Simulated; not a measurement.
# Ca2Al2F12, r2SCAN: a self-consistent calculation at fixed positions

Program: an electronic-structure code (development build), plane waves with its own PAW datasets. The cell is a known structure type with other elements put in, then strained and with its atoms displaced. It was generated, and needn't be a real material.

## Input

Lengths are in Å, energies in eV and positions fractional. Keys for the starting density, mixing and convergence are left out.

```yaml
crystal:
  lattice:
    - [4.983648, 0.059375, 0.079899]
    - [-2.280738, 6.523641, -0.047794]
    - [-0.506983, -1.706495, 6.80923]
  atoms:
    - { symbol: Ca, position: [0.358875, 0.380291, 0.21381] }
    - { symbol: Ca, position: [0.650763, 0.62126, 0.780366] }
    - { symbol: Al, position: [0.000484, 0.829105, 0.341519] }
    - { symbol: Al, position: [0.003797, 0.174309, 0.657538] }
    - { symbol: F, position: [0.225256, 0.68923, 0.289657] }
    - { symbol: F, position: [0.771406, 0.302611, 0.711603] }
    - { symbol: F, position: [0.195964, 0.018632, 0.207805] }
    - { symbol: F, position: [0.794888, 0.97624, 0.794455] }
    - { symbol: F, position: [0.728892, 0.661985, 0.106434] }
    - { symbol: F, position: [0.270752, 0.323836, 0.892113] }
    - { symbol: F, position: [0.242436, 0.371661, 0.542695] }
    - { symbol: F, position: [0.7605, 0.622255, 0.464555] }
    - { symbol: F, position: [0.774287, 0.248321, 0.149635] }
    - { symbol: F, position: [0.209183, 0.739917, 0.845229] }
    - { symbol: F, position: [0.214014, 0.996369, 0.588344] }
    - { symbol: F, position: [0.775696, 0.001384, 0.401107] }
kpoints:
  mp_grid: { grid: [4, 3, 3], shift: [0.0, 0.0, 0.0] }
magnetization:
  spin_polarized: false
scf:
  occupations: { method: fermi_dirac }
  lower_state_search: "off"
hamiltonian:
  pseudopotentials: { kind: paw }
  xc: r2scan
basis:
  ecutwfc: 500
```

## Result

- Free energy: -14459.3412 eV per cell, -903.7088 eV per atom (its zero depends on the PAW datasets)
- Energy extrapolated to zero smearing: -14459.0730 eV per cell
- Valence electrons: 110
- k-points at the start of the run: 19
- Spin: not polarised

Electrons near each atom are the smooth valence density's integral over a sphere (radii in Å: Ca 1.40, Al 1.40, F 0.96). The spheres may overlap, only waves up to 11 Å⁻¹ are summed, and the values aren't ionic charges.

| Atom | Electrons |
|---|---|
| Ca 1 | 8.35 |
| Ca 2 | 8.36 |
| Al 3 | 3.94 |
| Al 4 | 3.99 |
| F 5 | 6.77 |
| F 6 | 6.78 |
| F 7 | 6.70 |
| F 8 | 6.67 |
| F 9 | 6.75 |
| F 10 | 6.76 |
| F 11 | 6.76 |
| F 12 | 6.75 |
| F 13 | 6.47 |
| F 14 | 6.48 |
| F 15 | 6.77 |
| F 16 | 6.74 |

Long-wave Fourier components of the smooth valence density, as its integral over the cell times exp(-iG·r), in electrons:

| h k l | d, Å | Re | Im |
|---|---|---|---|
| 0 0 1 | 6.814 | -4.19 | 0.15 |
| 0 1 0 | 6.353 | -4.64 | -0.25 |
| 0 1 -1 | 5.341 | -6.27 | -0.05 |
| 1 0 0 | 4.680 | 3.33 | 0.56 |
| 1 -1 0 | 4.584 | 18.5 | -1.02 |
| 0 1 1 | 4.167 | -4.17 | -0.79 |
| 1 0 -1 | 4.131 | 1.95 | -0.12 |
| 1 -1 1 | 3.879 | -4.95 | 0.22 |
| 1 -1 -1 | 3.732 | 2.68 | -0.25 |
| 1 0 1 | 3.632 | -10.4 | 0.86 |
| 0 0 2 | 3.407 | -18.4 | -0.47 |
| 0 1 -2 | 3.363 | 12.5 | -1.29 |
| 1 1 0 | 3.274 | 6.83 | 1.03 |
| 1 1 -1 | 3.245 | -1.66 | 1.74 |

This state isn't known to be the ground state.
